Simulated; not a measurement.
# Ce2Si2Os2, PBE: a self-consistent calculation at fixed positions

Program: an electronic-structure code (development build), plane waves with its own PAW datasets. The cell matches entry 1536483 of the Crystallography Open Database, at 0.989 times its volume per atom.

## Input

Lengths are in Å, energies in eV and positions fractional. Keys for the starting density, mixing and convergence are left out.

```yaml
crystal:
  lattice:
    - [4.14345434, 0.0, 0.0]
    - [0.0, 4.14345434, 0.0]
    - [0.0, 0.0, 6.9170482]
  atoms:
    - { symbol: Ce, position: [0.25, 0.25, 0.679], spin: 6.09 }
    - { symbol: Ce, position: [0.75, 0.75, 0.321], spin: -6.09 }
    - { symbol: Si, position: [0.25, 0.25, 0.175] }
    - { symbol: Si, position: [0.75, 0.75, 0.825] }
    - { symbol: Os, position: [0.75, 0.25, 0.0], spin: 4.21 }
    - { symbol: Os, position: [0.25, 0.75, 0.0], spin: -4.21 }
kpoints:
  mp_grid: { grid: [4, 4, 3], shift: [0.0, 0.0, 0.5] }
magnetization:
  spin_polarized: true
scf:
  occupations: { method: fermi_dirac, width: 0.0671 }
  lower_state_search: "off"
hamiltonian:
  pseudopotentials: { kind: paw }
  xc: pbe
basis:
  ecutwfc: 420
```

## Result

- Free energy: -37195.5500 eV per cell, -6199.2583 eV per atom (its zero depends on the PAW datasets)
- Valence electrons: 64
- Spin: collinear
- Total spin moment of the cell: about -1.4 μB

Electrons near each atom are the smooth valence density's integral over a sphere (radii in Å: Ce 1.40, Si 1.40, Os 1.40). The spheres may overlap, only waves up to 11 Å⁻¹ are summed, and the values aren't ionic charges. The spin moments are the program's own, from other spheres that don't overlap.

| Atom | Electrons | Spin moment, μB |
|---|---|---|
| Ce 1 | 9.42 | -0.59 |
| Ce 2 | 9.42 | -0.59 |
| Si 3 | 4.06 | 0.01 |
| Si 4 | 4.06 | 0.01 |
| Os 5 | 15.25 | 0.03 |
| Os 6 | 15.25 | 0.03 |

Long-wave Fourier components of the smooth valence density, as its integral over the cell times exp(-iG·r), in electrons:

| h k l | d, Å | Re | Im |
|---|---|---|---|
| 0 0 1 | 6.917 | 23.1 | 0.00 |
| 0 1 1 | 3.554 | 7.71 | 0.00 |
| 0 1 -1 | 3.554 | -7.71 | 0.00 |
| 1 0 1 | 3.554 | 7.71 | 0.00 |
| 1 0 -1 | 3.554 | -7.71 | 0.00 |
| 0 0 2 | 3.458 | 11.5 | 0.00 |
| 1 1 0 | 2.930 | 7.02 | 0.00 |
| 1 -1 0 | 2.930 | -7.02 | 0.00 |
| 1 1 1 | 2.698 | 18.7 | 0.00 |
| 1 1 -1 | 2.698 | 18.7 | 0.00 |
| 1 -1 1 | 2.698 | -18.7 | 0.00 |
| 1 -1 -1 | 2.698 | -18.7 | 0.00 |
| 0 1 2 | 2.655 | -6.66 | 0.00 |
| 0 1 -2 | 2.655 | 6.66 | 0.00 |

This state isn't known to be the ground state. An open f shell has many self-consistent states, and a run often ends in a higher one.
